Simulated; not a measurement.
# GeSc, r2SCAN: a self-consistent calculation at fixed positions

Program: an electronic-structure code (development build), plane waves with its own PAW datasets. The cell is a known structure type with other elements put in, at an estimated volume. It was generated, and needn't be a real material.

## Input

Lengths are in Å, energies in eV and positions fractional. Keys for the starting density, mixing and convergence are left out.

```yaml
crystal:
  lattice:
    - [0.0, 2.677078, 2.677078]
    - [2.677078, 0.0, 2.677078]
    - [2.677078, 2.677078, 0.0]
  atoms:
    - { symbol: Ge, position: [0.5, 0.5, 0.5] }
    - { symbol: Sc, position: [0.0, 0.0, 0.0] }
kpoints:
  mp_grid: { grid: [6, 6, 6], shift: [0.0, 0.0, 0.0] }
magnetization:
  spin_polarized: false
scf:
  occupations: { method: fermi_dirac, width: 0.1349 }
  lower_state_search: "off"
hamiltonian:
  pseudopotentials: { kind: paw }
  xc: r2scan
basis:
  ecutwfc: 500
```

## Result

- Free energy: -6444.7101 eV per cell, -3222.3551 eV per atom (its zero depends on the PAW datasets)
- Energy extrapolated to zero smearing: -6444.6701 eV per cell
- Valence electrons: 25
- k-points at the start of the run: 16
- Spin: not polarised

Electrons near each atom are the smooth valence density's integral over a sphere (radii in Å: Ge 1.40, Sc 1.40). The spheres may overlap, only waves up to 11 Å⁻¹ are summed, and the values aren't ionic charges.

| Atom | Electrons |
|---|---|
| Ge 1 | 13.22 |
| Sc 2 | 9.70 |

Long-wave Fourier components of the smooth valence density, as the integral over the cell of the density times exp(-iG·r), in electrons:

| h k l | d, Å | Re | Im |
|---|---|---|---|
| 0 0 1 | 3.091 | -3.43 | 0.00 |
| 0 1 0 | 3.091 | -3.43 | 0.00 |
| 1 0 0 | 3.091 | -3.43 | 0.00 |
| 1 1 1 | 3.091 | -3.43 | 0.00 |
| 0 1 1 | 2.677 | 14.7 | 0.00 |
| 1 0 1 | 2.677 | 14.7 | 0.00 |
| 1 1 0 | 2.677 | 14.7 | 0.00 |
| 0 1 -1 | 1.893 | 10.7 | 0.00 |
| 1 0 -1 | 1.893 | 10.7 | 0.00 |
| 1 1 2 | 1.893 | 10.7 | 0.00 |
| 1 2 1 | 1.893 | 10.7 | 0.00 |
| 1 -1 0 | 1.893 | 10.7 | 0.00 |
| 2 1 1 | 1.893 | 10.7 | 0.00 |
| 1 1 -1 | 1.614 | -3.14 | 0.00 |

This state isn't known to be the ground state.
